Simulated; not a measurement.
# YGe2Al2, r2SCAN: a self-consistent calculation at fixed positions

Program: an electronic-structure code (development build), plane waves with its own PAW datasets. The cell matches entry 1537030 of the Crystallography Open Database, at 1.032 times its volume per atom.

## Input

Lengths are in Å, energies in eV and positions fractional. Keys for the starting density, mixing and convergence are left out.

```yaml
crystal:
  lattice:
    - [4.248932, 0.0, 0.0]
    - [-2.124466, 3.679686, 0.0]
    - [0.0, 0.0, 6.768989]
  atoms:
    - { symbol: "Y", position: [0.0, 0.0, 0.0] }
    - { symbol: Ge, position: [0.3333, 0.6667, 0.2573] }
    - { symbol: Ge, position: [0.6667, 0.3333, 0.7427] }
    - { symbol: Al, position: [0.3333, 0.6667, 0.642] }
    - { symbol: Al, position: [0.6667, 0.3333, 0.358] }
kpoints:
  mp_grid: { grid: [5, 5, 3], shift: [0.0, 0.0, 0.5] }
magnetization:
  spin_polarized: false
scf:
  occupations: { method: fermi_dirac }
  lower_state_search: "off"
hamiltonian:
  pseudopotentials: { kind: paw }
  xc: r2scan
basis:
  ecutwfc: 500
```

## Result

- Free energy: -13548.8673 eV per cell, -2709.7735 eV per atom (its zero depends on the PAW datasets)
- Energy extrapolated to zero smearing: -13548.8457 eV per cell
- Valence electrons: 45
- k-points at the start of the run: 24
- Spin: not polarised

Electrons near each atom are the smooth valence density's integral over a sphere (radii in Å: Y 1.40, Ge 1.40, Al 1.40). The spheres may overlap, only waves up to 11 Å⁻¹ are summed, and the values aren't ionic charges.

| Atom | Electrons |
|---|---|
| Y 1 | 8.82 |
| Ge 2 | 13.24 |
| Ge 3 | 13.24 |
| Al 4 | 2.14 |
| Al 5 | 2.14 |

Long-wave Fourier components of the smooth valence density, as its integral over the cell times exp(-iG·r), in electrons:

| h k l | d, Å | Re | Im |
|---|---|---|---|
| 0 0 1 | 6.769 | 5.25 | 0.00 |
| 1 0 0 | 3.680 | -5.37 | 0.00 |
| 0 1 0 | 3.680 | -5.37 | 0.00 |
| 1 -1 0 | 3.680 | -5.39 | 0.00 |
| 0 0 2 | 3.385 | -15.2 | 0.00 |
| 1 0 1 | 3.233 | -10.2 | 0.00 |
| 1 0 -1 | 3.233 | 23.2 | 0.00 |
| 0 1 1 | 3.233 | 23.2 | 0.00 |
| 0 1 -1 | 3.233 | -10.2 | 0.00 |
| 1 -1 1 | 3.233 | 23.2 | 0.00 |
| 1 -1 -1 | 3.233 | -10.2 | 0.00 |
| 0 1 2 | 2.491 | 11.5 | 0.00 |
| 0 1 -2 | 2.491 | 13.9 | 0.00 |
| 1 0 2 | 2.491 | 13.9 | 0.00 |

This state isn't known to be the ground state.
